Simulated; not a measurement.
# Co2F4, r2SCAN +U: a self-consistent calculation at fixed positions

Program: an electronic-structure code (development build), plane waves with its own PAW datasets. The cell is a known structure type with other elements put in, at an estimated volume. It was generated, and needn't be a real material.

## Input

Lengths are in Å, energies in eV and positions fractional. Keys for the starting density, mixing and convergence are left out.

```yaml
crystal:
  lattice:
    - [4.426765, 0.0, 0.0]
    - [0.0, 4.426765, 0.0]
    - [0.0, 0.0, 2.92245]
  atoms:
    - { symbol: Co, position: [0.0, 0.0, 0.0], spin: 3.0 }
    - { symbol: Co, position: [0.5, 0.5, 0.5], spin: -3.0 }
    - { symbol: F, position: [0.303, 0.303, 0.0] }
    - { symbol: F, position: [0.197, 0.803, 0.5] }
    - { symbol: F, position: [0.697, 0.697, 0.0] }
    - { symbol: F, position: [0.803, 0.197, 0.5] }
kpoints:
  mp_grid: { grid: [4, 4, 6], shift: [0.0, 0.0, 0.0] }
magnetization:
  spin_polarized: true
scf:
  occupations: { method: fermi_dirac, width: 0.0463 }
hamiltonian:
  pseudopotentials: { kind: paw }
  xc: r2scan
  hubbard:
    projectors: all-electron-ortho-atomic
    sites: [{ species: Co, l: d, u_eff: 4.99 }]
basis:
  ecutwfc: 500
```

## Result

- Free energy: -13501.5072 eV per cell, -2250.2512 eV per atom (its zero depends on the PAW datasets)
- Energy extrapolated to zero smearing: -13501.5072 eV per cell
- Valence electrons: 62
- k-points at the start of the run: 28
- Spin: collinear
- Total spin moment of the cell: about 0.0 μB

Electrons near each atom are the smooth valence density's integral over a sphere (radii in Å: Co 1.39, F 0.96). The spheres may overlap, only waves up to 11 Å⁻¹ are summed, and the values aren't ionic charges. The spin moments are the program's own, from other spheres that don't overlap.

| Atom | Electrons | Spin moment, μB |
|---|---|---|
| Co 1 | 17.41 | 2.58 |
| Co 2 | 17.41 | -2.58 |
| F 3 | 6.88 | -0.02 |
| F 4 | 6.88 | 0.02 |
| F 5 | 6.88 | -0.02 |
| F 6 | 6.88 | 0.02 |

Long-wave Fourier components of the smooth valence density, as its integral over the cell times exp(-iG·r), in electrons:

| h k l | d, Å | Re | Im |
|---|---|---|---|
| 1 1 0 | 3.130 | 27.8 | 0.00 |
| 1 -1 0 | 3.130 | 27.8 | 0.00 |
| 0 1 1 | 2.439 | 15.9 | 0.00 |
| 0 1 -1 | 2.439 | 15.9 | 0.00 |
| 1 0 1 | 2.439 | 15.9 | 0.00 |
| 1 0 -1 | 2.439 | 15.9 | 0.00 |
| 0 2 0 | 2.213 | 6.92 | 0.00 |
| 2 0 0 | 2.213 | 6.92 | 0.00 |
| 1 1 1 | 2.136 | -15.4 | 0.00 |
| 1 1 -1 | 2.136 | -15.4 | 0.00 |
| 1 -1 1 | 2.136 | 15.4 | 0.00 |
| 1 -1 -1 | 2.136 | 15.4 | 0.00 |
| 1 2 0 | 1.980 | 9.32 | 0.00 |
| 1 -2 0 | 1.980 | -9.32 | 0.00 |

This state isn't known to be the ground state.
